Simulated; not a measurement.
# P2Eu2Ag2, LDA: a self-consistent calculation at fixed positions

Program: an electronic-structure code (development build), plane waves with its own PAW datasets. The cell is a known structure type with other elements put in, at an estimated volume. It was generated, and needn't be a real material.

## Input

Lengths are in Å, energies in eV and positions fractional. Keys for the starting density, mixing and convergence are left out.

```yaml
crystal:
  lattice:
    - [4.406994, 0.0, 0.0]
    - [-2.203497, 3.816572, 0.0]
    - [0.0, 0.0, 8.437969]
  atoms:
    - { symbol: P, position: [0.3333, 0.6667, 0.25] }
    - { symbol: P, position: [0.6666, 0.3333, 0.75] }
    - { symbol: Eu, position: [0.0, 0.0, 0.0] }
    - { symbol: Eu, position: [0.0, 0.0, 0.5] }
    - { symbol: Ag, position: [0.3333, 0.6667, 0.75] }
    - { symbol: Ag, position: [0.6666, 0.3333, 0.25] }
kpoints:
  mp_grid: { grid: [5, 5, 2], shift: [0.0, 0.0, 0.0] }
magnetization:
  spin_polarized: false
scf:
  occupations: { method: fermi_dirac }
  lower_state_search: "off"
hamiltonian:
  pseudopotentials: { kind: paw }
  xc: lda
basis:
  ecutwfc: 420
```

## Result

- Free energy: -33491.1361 eV per cell, -5581.8560 eV per atom (its zero depends on the PAW datasets)
- Energy extrapolated to zero smearing: -33490.2030 eV per cell
- Valence electrons: 82
- k-points at the start of the run: 18
- Spin: not polarised

Electrons near each atom are the smooth valence density's integral over a sphere (radii in Å: P 1.39, Eu 1.40, Ag 1.40). The spheres may overlap, only waves up to 11 Å⁻¹ are summed, and the values aren't ionic charges.

| Atom | Electrons |
|---|---|
| P 1 | 4.44 |
| P 2 | 4.44 |
| Eu 3 | 14.68 |
| Eu 4 | 14.68 |
| Ag 5 | 18.20 |
| Ag 6 | 18.20 |

Long-wave Fourier components of the smooth valence density, as its integral over the cell times exp(-iG·r), in electrons:

| h k l | d, Å | Re | Im |
|---|---|---|---|
| 0 0 2 | 4.219 | -12.0 | 0.00 |
| 0 1 0 | 3.817 | 5.78 | 0.00 |
| 1 0 0 | 3.817 | 5.78 | -0.01 |
| 1 -1 0 | 3.817 | 5.78 | -0.01 |
| 0 1 1 | 3.477 | -19.9 | 0.00 |
| 0 1 -1 | 3.477 | 19.9 | 0.00 |
| 1 0 1 | 3.477 | 19.9 | 0.01 |
| 1 0 -1 | 3.477 | -19.9 | -0.01 |
| 1 -1 1 | 3.477 | -19.9 | -0.01 |
| 1 -1 -1 | 3.477 | 19.9 | 0.01 |
| 0 1 2 | 2.830 | 31.8 | 0.00 |
| 0 1 -2 | 2.830 | 31.8 | 0.00 |
| 1 0 2 | 2.830 | 31.8 | 0.00 |
| 1 0 -2 | 2.830 | 31.8 | 0.00 |

This state isn't known to be the ground state.
